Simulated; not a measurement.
# Mo2Cl3Er2, a composed functional: a self-consistent calculation at fixed positions

Program: an electronic-structure code (development build), plane waves with its own PAW datasets. The cell is a known structure type with other elements put in, at an estimated volume. It was generated, and needn't be a real material.

## Input

Lengths are in Å, energies in eV and positions fractional. Keys for the starting density, mixing and convergence are left out.

```yaml
crystal:
  lattice:
    - [0.0, 3.853968, 0.0]
    - [6.731748, -1.926984, 0.0]
    - [2.382977, 0.0, -6.118314]
  atoms:
    - { symbol: Mo, position: [0.1516, 0.3032, 0.6722] }
    - { symbol: Mo, position: [0.8484, 0.6968, 0.3278] }
    - { symbol: Cl, position: [0.0, 0.0, 0.0] }
    - { symbol: Er, position: [0.3896, 0.7792, 0.8278] }
    - { symbol: Er, position: [0.6104, 0.2208, 0.1722] }
    - { symbol: Cl, position: [0.7511, 0.5022, 0.7382] }
    - { symbol: Cl, position: [0.2489, 0.4978, 0.2618] }
kpoints:
  mp_grid: { grid: [5, 3, 3], shift: [0.0, 0.0, 0.5] }
magnetization:
  spin_polarized: false
scf:
  occupations: { method: gaussian, width: 0.0643 }
  lower_state_search: "off"
hamiltonian:
  pseudopotentials: { kind: paw }
  xc:
    exchange: { pbe: { weight: 1.0, kappa: 1.135, mu: 0.2422 } }
    correlation: pbesol
basis:
  ecutwfc: 420
```

## Result

- Free energy: -37508.7121 eV per cell, -5358.3874 eV per atom (its zero depends on the PAW datasets)
- Energy extrapolated to zero smearing: -37508.6406 eV per cell
- Valence electrons: 93
- k-points at the start of the run: 23
- Spin: not polarised

Electrons near each atom are the smooth valence density's integral over a sphere (radii in Å: Mo 1.40, Cl 1.28, Er 1.40). The spheres may overlap, only waves up to 11 Å⁻¹ are summed, and the values aren't ionic charges.

| Atom | Electrons |
|---|---|
| Mo 1 | 12.59 |
| Mo 2 | 12.59 |
| Cl 3 | 6.49 |
| Er 4 | 20.02 |
| Er 5 | 20.02 |
| Cl 6 | 6.45 |
| Cl 7 | 6.45 |

Long-wave Fourier components of the smooth valence density, as its integral over the cell times exp(-iG·r), in electrons:

| h k l | d, Å | Re | Im |
|---|---|---|---|
| 0 1 0 | 6.273 | -6.58 | 0.00 |
| 0 0 1 | 6.118 | 11.9 | 0.00 |
| 0 1 1 | 5.487 | -0.61 | 0.00 |
| 0 1 -1 | 3.752 | 23.5 | 0.00 |
| 1 0 0 | 3.684 | -10.0 | 0.00 |
| 1 -1 0 | 3.684 | -10.0 | 0.00 |
| 0 2 1 | 3.323 | -22.9 | 0.00 |
| 1 0 1 | 3.316 | 10.1 | 0.00 |
| 1 -1 -1 | 3.316 | 10.1 | 0.00 |
| 0 1 2 | 3.254 | -26.7 | 0.00 |
| 0 2 0 | 3.136 | -29.7 | 0.00 |
| 0 0 2 | 3.059 | -28.8 | 0.00 |
| 1 0 -1 | 3.017 | -32.2 | 0.00 |
| 1 -1 1 | 3.017 | -32.2 | 0.00 |

This state isn't known to be the ground state.
